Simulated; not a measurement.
# Al2Ga2Te4, r2SCAN: a self-consistent calculation at fixed positions

Program: an electronic-structure code (development build), plane waves with its own PAW datasets. The cell is a known structure type with other elements put in, at an estimated volume. It was generated, and needn't be a real material.

## Input

Lengths are in Å, energies in eV and positions fractional. Keys for the starting density, mixing and convergence are left out.

```yaml
crystal:
  lattice:
    - [0.0, 6.221166, 0.0]
    - [6.221166, 0.0, 0.0]
    - [3.110583, 3.110583, -5.844694]
  atoms:
    - { symbol: Al, position: [0.5, 0.5, 0.0] }
    - { symbol: Al, position: [0.25, 0.75, 0.5] }
    - { symbol: Ga, position: [0.0, 0.0, 0.0] }
    - { symbol: Ga, position: [0.75, 0.25, 0.5] }
    - { symbol: Te, position: [0.375, 0.385, 0.75] }
    - { symbol: Te, position: [0.615, 0.125, 0.25] }
    - { symbol: Te, position: [0.875, 0.865, 0.75] }
    - { symbol: Te, position: [0.135, 0.625, 0.25] }
kpoints:
  mp_grid: { grid: [4, 4, 3], shift: [0.5, 0.5, 0.5] }
magnetization:
  spin_polarized: false
scf:
  occupations: { method: fermi_dirac }
  lower_state_search: "off"
hamiltonian:
  pseudopotentials: { kind: paw }
  xc: r2scan
basis:
  ecutwfc: 500
```

## Result

- Free energy: -36640.1602 eV per cell, -4580.0200 eV per atom (its zero depends on the PAW datasets)
- Energy extrapolated to zero smearing: -36640.0857 eV per cell
- Valence electrons: 96
- k-points at the start of the run: 16
- Spin: not polarised

Electrons near each atom are the smooth valence density's integral over a sphere (radii in Å: Al 1.40, Ga 1.40, Te 1.40). The spheres may overlap, only waves up to 11 Å⁻¹ are summed, and the values aren't ionic charges.

| Atom | Electrons |
|---|---|
| Al 1 | 2.14 |
| Al 2 | 2.14 |
| Ga 3 | 12.09 |
| Ga 4 | 12.09 |
| Te 5 | 14.28 |
| Te 6 | 14.28 |
| Te 7 | 14.28 |
| Te 8 | 14.28 |

Long-wave Fourier components of the smooth valence density, as its integral over the cell times exp(-iG·r), in electrons:

| h k l | d, Å | Re | Im |
|---|---|---|---|
| 0 1 0 | 5.492 | 8.45 | -8.45 |
| 0 1 1 | 5.492 | 8.45 | 8.45 |
| 1 0 0 | 5.492 | 8.45 | 8.45 |
| 1 0 1 | 5.492 | 8.45 | -8.45 |
| 1 1 0 | 3.515 | 21.2 | 42.6 |
| 1 1 2 | 3.515 | 21.2 | -42.5 |
| 1 -1 1 | 3.515 | 21.2 | 42.6 |
| 1 -1 -1 | 3.515 | 21.2 | -42.6 |
| 0 1 2 | 3.302 | 9.88 | -9.88 |
| 0 1 -1 | 3.302 | 9.88 | 9.88 |
| 1 0 2 | 3.302 | 9.88 | 9.88 |
| 1 0 -1 | 3.302 | 9.88 | -9.88 |
| 0 2 1 | 3.111 | -18.9 | 0.01 |
| 2 0 1 | 3.111 | -18.9 | 0.01 |

This state isn't known to be the ground state.
